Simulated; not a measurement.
# O3PdSr2, HSE06: a self-consistent calculation at fixed positions

Program: an electronic-structure code (development build), plane waves with its own PAW datasets. The cell is strained, with displaced atoms. It was generated, and needn't be a real material.

## Input

Lengths are in Å, energies in eV and positions fractional. Keys for the starting density, mixing and convergence are left out.

```yaml
crystal:
  lattice:
    - [0.063828, 3.435872, 0.04401]
    - [3.885951, 0.071872, -0.077749]
    - [2.100215, 1.673991, -6.452594]
  atoms:
    - { symbol: O, position: [0.020994, 0.487382, 0.008269] }
    - { symbol: Pd, position: [0.009788, 0.087671, 0.013148] }
    - { symbol: O, position: [0.153854, 0.167766, 0.701605] }
    - { symbol: O, position: [0.837245, 0.852292, 0.320789] }
    - { symbol: Sr, position: [0.377816, 0.389195, 0.277979] }
    - { symbol: Sr, position: [0.646733, 0.653211, 0.700905] }
kpoints:
  mp_grid: { grid: [2, 2, 1], shift: [0, 0, 0] }
magnetization:
  spin_polarized: false
scf:
  occupations: { method: gaussian, width: 0.0251 }
hamiltonian:
  pseudopotentials: { kind: paw }
  xc: hse06
basis:
  ecutwfc: 420
```

## Result

The hybrid ran on the mesh above. Its free energy and density were then corrected to a 5×5×3 mesh, by adding the change that a PBE run showed between the two meshes.

- Free energy: -15771.7167 eV per cell, -2628.6195 eV per atom (its zero depends on the PAW datasets)
- Valence electrons: 56
- k-points at the start of the run: 4
- Spin: not polarised

Electrons near each atom are the smooth valence density's integral over a sphere (radii in Å: O 0.95, Pd 1.40, Sr 1.40). The spheres may overlap, only waves up to 11 Å⁻¹ are summed, and the values aren't ionic charges.

| Atom | Electrons |
|---|---|
| O 1 | 6.23 |
| Pd 2 | 18.88 |
| O 3 | 5.69 |
| O 4 | 5.72 |
| Sr 5 | 8.19 |
| Sr 6 | 8.15 |

Long-wave Fourier components of the smooth valence density, as the integral over the cell of the density times exp(-iG·r), in electrons:

| h k l | d, Å | Re | Im |
|---|---|---|---|
| 0 0 1 | 6.430 | 13.7 | -1.57 |
| 0 1 1 | 3.758 | 5.15 | -8.40 |
| 0 1 0 | 3.675 | 4.12 | -6.64 |
| 1 0 0 | 3.339 | 15.5 | -0.71 |
| 1 0 1 | 3.296 | 16.5 | -2.81 |
| 0 0 2 | 3.215 | 0.85 | -2.72 |
| 0 1 2 | 2.937 | 4.06 | -5.62 |
| 0 1 -1 | 2.821 | 4.39 | -7.14 |
| 1 0 -1 | 2.715 | 13.7 | -1.98 |
| 1 0 2 | 2.646 | 13.4 | -1.97 |
| 1 1 1 | 2.621 | 19.6 | -8.10 |
| 1 -1 0 | 2.525 | 20.1 | 6.60 |
| 1 1 2 | 2.433 | -2.17 | -5.37 |
| 1 1 0 | 2.421 | 0.04 | -4.92 |

This state isn't known to be the ground state.
